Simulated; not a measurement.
# Te2Sn2U2, a composed functional: a self-consistent calculation at fixed positions

Program: an electronic-structure code (development build), plane waves with its own PAW datasets. The cell matches entry 1537527 of the Crystallography Open Database, at 1.037 times its volume per atom.

## Input

Lengths are in Å, energies in eV and positions fractional. Keys for the starting density, mixing and convergence are left out.

```yaml
crystal:
  lattice:
    - [4.311436, 0.0, 0.0]
    - [0.0, 4.311436, 0.0]
    - [0.0, 0.0, 9.242421]
  atoms:
    - { symbol: Te, position: [0.0, 0.5, 0.6287] }
    - { symbol: Te, position: [0.5, 0.0, 0.3713] }
    - { symbol: Sn, position: [0.0, 0.0, 0.0] }
    - { symbol: Sn, position: [0.5, 0.5, 0.0] }
    - { symbol: U, position: [0.0, 0.5, 0.2734] }
    - { symbol: U, position: [0.5, 0.0, 0.7266] }
kpoints:
  mp_grid: { grid: [3, 3, 1], shift: [0, 0, 0] }
magnetization:
  spin_polarized: false
scf:
  occupations: { method: fermi_dirac }
hamiltonian:
  pseudopotentials: { kind: paw }
  xc:
    exchange: pbe
    correlation: pbe
    exx: [{ coeff: 0.314, omega: 0.898 }, { coeff: 0.105 }]
basis:
  ecutwfc: 420
```

## Result

The hybrid ran on the mesh above. Its free energy and density were then corrected to a 4×4×2 mesh, by adding the change that a PBE run showed between the two meshes.

- Free energy: -54206.1459 eV per cell, -9034.3576 eV per atom (its zero depends on the PAW datasets)
- Valence electrons: 88
- Spin: not polarised

Electrons near each atom are the smooth valence density's integral over a sphere (radii in Å: Te 1.40, Sn 1.40, U 1.40). The spheres may overlap, only waves up to 11 Å⁻¹ are summed, and the values aren't ionic charges.

| Atom | Electrons |
|---|---|
| Te 1 | 14.22 |
| Te 2 | 14.22 |
| Sn 3 | 12.30 |
| Sn 4 | 12.30 |
| U 5 | 10.72 |
| U 6 | 10.72 |

Long-wave Fourier components of the smooth valence density, as the integral over the cell of the density times exp(-iG·r), in electrons:

| h k l | d, Å | Re | Im |
|---|---|---|---|
| 0 0 1 | 9.242 | 1.88 | 0.00 |
| 0 0 2 | 4.621 | 3.19 | 0.00 |
| 0 1 1 | 3.907 | 0.00 | -1.35 |
| 0 1 -1 | 3.907 | 0.00 | 1.35 |
| 1 0 1 | 3.907 | 0.00 | 1.35 |
| 1 0 -1 | 3.907 | 0.00 | -1.35 |
| 0 1 2 | 3.152 | 0.00 | 16.3 |
| 0 1 -2 | 3.152 | 0.00 | -16.3 |
| 1 0 2 | 3.152 | 0.00 | -16.3 |
| 1 0 -2 | 3.152 | 0.00 | 16.3 |
| 0 0 3 | 3.081 | 35.6 | 0.00 |
| 1 1 0 | 3.049 | -13.4 | 0.00 |
| 1 -1 0 | 3.049 | -13.4 | 0.00 |
| 1 1 1 | 2.895 | 29.9 | 0.01 |

This state isn't known to be the ground state.
